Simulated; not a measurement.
# Ge2Au2YTm, PBE: a self-consistent calculation at fixed positions

Program: an electronic-structure code (development build), plane waves with its own PAW datasets. The cell is a crystal's, with a point defect. It was generated, and needn't be a real material.

## Input

Lengths are in Å, energies in eV and positions fractional. Keys for the starting density, mixing and convergence are left out.

```yaml
crystal:
  lattice:
    - [2.198167, 3.677221, -0.040166]
    - [-2.1558, 3.65276, -0.096109]
    - [0.092712, -0.130392, 7.356125]
  atoms:
    - { symbol: Ge, position: [0.2997, 0.345947, 0.827209] }
    - { symbol: Ge, position: [0.667579, 0.63596, 0.310734] }
    - { symbol: Au, position: [0.35135, 0.323934, 0.269604] }
    - { symbol: Au, position: [0.68362, 0.653428, 0.758506] }
    - { symbol: "Y", position: [0.015102, 0.986267, 0.025588] }
    - { symbol: Tm, position: [0.975722, 0.999224, 0.525382] }
kpoints:
  mp_grid: { grid: [5, 5, 3], shift: [0.5, 0.0, 0.0] }
magnetization:
  spin_polarized: false
scf:
  occupations: { method: fermi_dirac, width: 0.0241 }
  lower_state_search: "off"
hamiltonian:
  pseudopotentials: { kind: paw }
  xc: pbe
basis:
  ecutwfc: 420
```

## Result

- Free energy: -51652.3252 eV per cell, -8608.7209 eV per atom (its zero depends on the PAW datasets)
- Energy extrapolated to zero smearing: -51652.3004 eV per cell
- Valence electrons: 100
- k-points at the start of the run: 38
- Spin: not polarised

Electrons near each atom are the smooth valence density's integral over a sphere (radii in Å: Ge 1.40, Au 1.40, Y 1.40, Tm 1.40). The spheres may overlap, only waves up to 11 Å⁻¹ are summed, and the values aren't ionic charges.

| Atom | Electrons |
|---|---|
| Ge 1 | 13.30 |
| Ge 2 | 13.32 |
| Au 3 | 18.18 |
| Au 4 | 18.12 |
| Y 5 | 8.96 |
| Tm 6 | 20.92 |

Long-wave Fourier components of the smooth valence density, as its integral over the cell times exp(-iG·r), in electrons:

| h k l | d, Å | Re | Im |
|---|---|---|---|
| 0 0 1 | 7.351 | -11.6 | 1.41 |
| 1 0 0 | 3.762 | 1.47 | 2.70 |
| 0 1 0 | 3.722 | -3.18 | -1.10 |
| 0 0 2 | 3.675 | -17.8 | 13.6 |
| 1 1 0 | 3.663 | 0.32 | 1.59 |
| 0 1 -1 | 3.377 | -3.49 | -5.73 |
| 1 0 1 | 3.354 | -14.9 | -3.14 |
| 1 0 -1 | 3.344 | -4.05 | -15.1 |
| 1 1 -1 | 3.327 | -17.3 | 4.44 |
| 0 1 1 | 3.268 | -17.5 | -3.21 |
| 1 1 1 | 3.232 | -6.41 | 1.22 |
| 0 1 -2 | 2.670 | 32.9 | 16.4 |
| 1 1 -2 | 2.643 | 33.5 | 18.3 |
| 1 0 2 | 2.634 | 35.8 | -13.6 |

This state isn't known to be the ground state.
